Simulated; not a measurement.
# CsHgCl3, a composed functional: a self-consistent calculation at fixed positions

Program: an electronic-structure code (development build), plane waves with its own PAW datasets. The cell matches entry 1010121 of the Crystallography Open Database, at 1.010 times its volume per atom.

## Input

Lengths are in Å, energies in eV and positions fractional. Keys for the starting density, mixing and convergence are left out.

```yaml
crystal:
  lattice:
    - [5.457717, 0.0, 0.0]
    - [0.0, 5.457717, 0.0]
    - [0.0, 0.0, 5.457717]
  atoms:
    - { symbol: Cs, position: [0.0, 0.0, 0.0] }
    - { symbol: Hg, position: [0.5, 0.5, 0.5] }
    - { symbol: Cl, position: [0.0, 0.5, 0.5] }
    - { symbol: Cl, position: [0.5, 0.0, 0.5] }
    - { symbol: Cl, position: [0.5, 0.5, 0.0] }
kpoints:
  mp_grid: { grid: [4, 4, 4], shift: [0.0, 0.0, 0.0] }
magnetization:
  spin_polarized: false
scf:
  occupations: { method: cold, width: 0.0658 }
  lower_state_search: "off"
hamiltonian:
  pseudopotentials: { kind: paw }
  xc: { exchange: rpw86, correlation: pbe }
basis:
  ecutwfc: 420
```

## Result

- Free energy: -22911.3378 eV per cell, -4582.2676 eV per atom (its zero depends on the PAW datasets)
- Energy extrapolated to zero smearing: -22911.3379 eV per cell
- Valence electrons: 50
- k-points at the start of the run: 10
- Spin: not polarised

Electrons near each atom are the smooth valence density's integral over a sphere (radii in Å: Cs 1.40, Hg 1.40, Cl 1.28). The spheres may overlap, only waves up to 11 Å⁻¹ are summed, and the values aren't ionic charges.

| Atom | Electrons |
|---|---|
| Cs 1 | 6.64 |
| Hg 2 | 18.34 |
| Cl 3 | 6.16 |
| Cl 4 | 6.16 |
| Cl 5 | 6.16 |

Long-wave Fourier components of the smooth valence density, as its integral over the cell times exp(-iG·r), in electrons:

| h k l | d, Å | Re | Im |
|---|---|---|---|
| 0 0 1 | 5.458 | -16.5 | 0.00 |
| 0 1 0 | 5.458 | -16.5 | 0.00 |
| 1 0 0 | 5.458 | -16.5 | 0.00 |
| 0 1 1 | 3.859 | 14.4 | 0.00 |
| 0 1 -1 | 3.859 | 14.4 | 0.00 |
| 1 0 1 | 3.859 | 14.4 | 0.00 |
| 1 0 -1 | 3.859 | 14.4 | 0.00 |
| 1 1 0 | 3.859 | 14.4 | 0.00 |
| 1 -1 0 | 3.859 | 14.4 | 0.00 |
| 1 1 1 | 3.151 | 1.62 | 0.00 |
| 1 1 -1 | 3.151 | 1.62 | 0.00 |
| 1 -1 1 | 3.151 | 1.62 | 0.00 |
| 1 -1 -1 | 3.151 | 1.62 | 0.00 |
| 0 0 2 | 2.729 | 22.9 | 0.00 |

This state isn't known to be the ground state.
